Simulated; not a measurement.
# Au2Tl2Cl8Ga, r2SCAN: a self-consistent calculation at fixed positions

Program: an electronic-structure code (development build), plane waves with its own PAW datasets. The cell is a crystal's, with a point defect. It was generated, and needn't be a real material.

## Input

Lengths are in Å, energies in eV and positions fractional. Keys for the starting density, mixing and convergence are left out.

```yaml
crystal:
  lattice:
    - [0.092727, 5.790723, -0.064432]
    - [6.012404, -2.797476, 0.229042]
    - [1.694905, 0.136988, -9.548307]
  atoms:
    - { symbol: Au, position: [0.98575, 0.499716, 0.498031] }
    - { symbol: Au, position: [0.502661, 0.520793, 0.992614] }
    - { symbol: Tl, position: [0.23091, 0.006864, 0.751309] }
    - { symbol: Tl, position: [0.807655, 0.991357, 0.269493] }
    - { symbol: Cl, position: [0.805364, 0.160968, 0.560307] }
    - { symbol: Cl, position: [0.681474, 0.863579, 0.949413] }
    - { symbol: Cl, position: [0.205363, 0.900063, 0.415741] }
    - { symbol: Cl, position: [0.307497, 0.118948, 0.06408] }
    - { symbol: Cl, position: [0.703169, 0.542925, 0.645099] }
    - { symbol: Cl, position: [0.19303, 0.456874, 0.831405] }
    - { symbol: Cl, position: [0.240285, 0.426567, 0.358524] }
    - { symbol: Cl, position: [0.835094, 0.547998, 0.157426] }
    - { symbol: Ga, position: [0.447628, 0.252665, 0.459714] }
kpoints:
  mp_grid: { grid: [4, 3, 2], shift: [0.0, 0.5, 0.5] }
magnetization:
  spin_polarized: false
scf:
  occupations: { method: fermi_dirac }
  lower_state_search: "off"
hamiltonian:
  pseudopotentials: { kind: paw }
  xc: r2scan
basis:
  ecutwfc: 500
```

## Result

- Free energy: -61708.0040 eV per cell, -4746.7695 eV per atom (its zero depends on the PAW datasets)
- Energy extrapolated to zero smearing: -61707.9084 eV per cell
- Valence electrons: 133
- k-points at the start of the run: 12
- Spin: not polarised

Electrons near each atom are the smooth valence density's integral over a sphere (radii in Å: Au 1.40, Tl 1.40, Cl 1.28, Ga 1.40). The spheres may overlap, only waves up to 11 Å⁻¹ are summed, and the values aren't ionic charges.

| Atom | Electrons |
|---|---|
| Au 1 | 18.40 |
| Au 2 | 18.09 |
| Tl 3 | 11.11 |
| Tl 4 | 11.13 |
| Cl 5 | 6.58 |
| Cl 6 | 6.49 |
| Cl 7 | 6.31 |
| Cl 8 | 6.20 |
| Cl 9 | 6.29 |
| Cl 10 | 6.21 |
| Cl 11 | 6.48 |
| Cl 12 | 6.16 |
| Ga 13 | 12.10 |

Long-wave Fourier components of the smooth valence density, as its integral over the cell times exp(-iG·r), in electrons:

| h k l | d, Å | Re | Im |
|---|---|---|---|
| 0 0 1 | 9.596 | -14.0 | -3.43 |
| 0 1 0 | 5.998 | -17.9 | -11.2 |
| 0 1 1 | 5.446 | -1.09 | 13.1 |
| 1 0 0 | 5.271 | -3.12 | -3.31 |
| 1 -1 0 | 5.156 | 11.8 | -11.2 |
| 0 0 2 | 4.798 | 28.2 | 9.45 |
| 1 0 1 | 4.793 | -14.7 | -1.66 |
| 0 1 -1 | 4.790 | 2.29 | 17.9 |
| 1 -1 -1 | 4.620 | 24.2 | 13.1 |
| 1 -1 1 | 4.468 | 36.4 | 10.1 |
| 1 0 -1 | 4.464 | -33.5 | 3.68 |
| 0 1 2 | 4.037 | -30.1 | -5.94 |
| 1 0 2 | 3.706 | 2.02 | -2.77 |
| 1 -1 -2 | 3.585 | 9.55 | -10.3 |

This state isn't known to be the ground state.
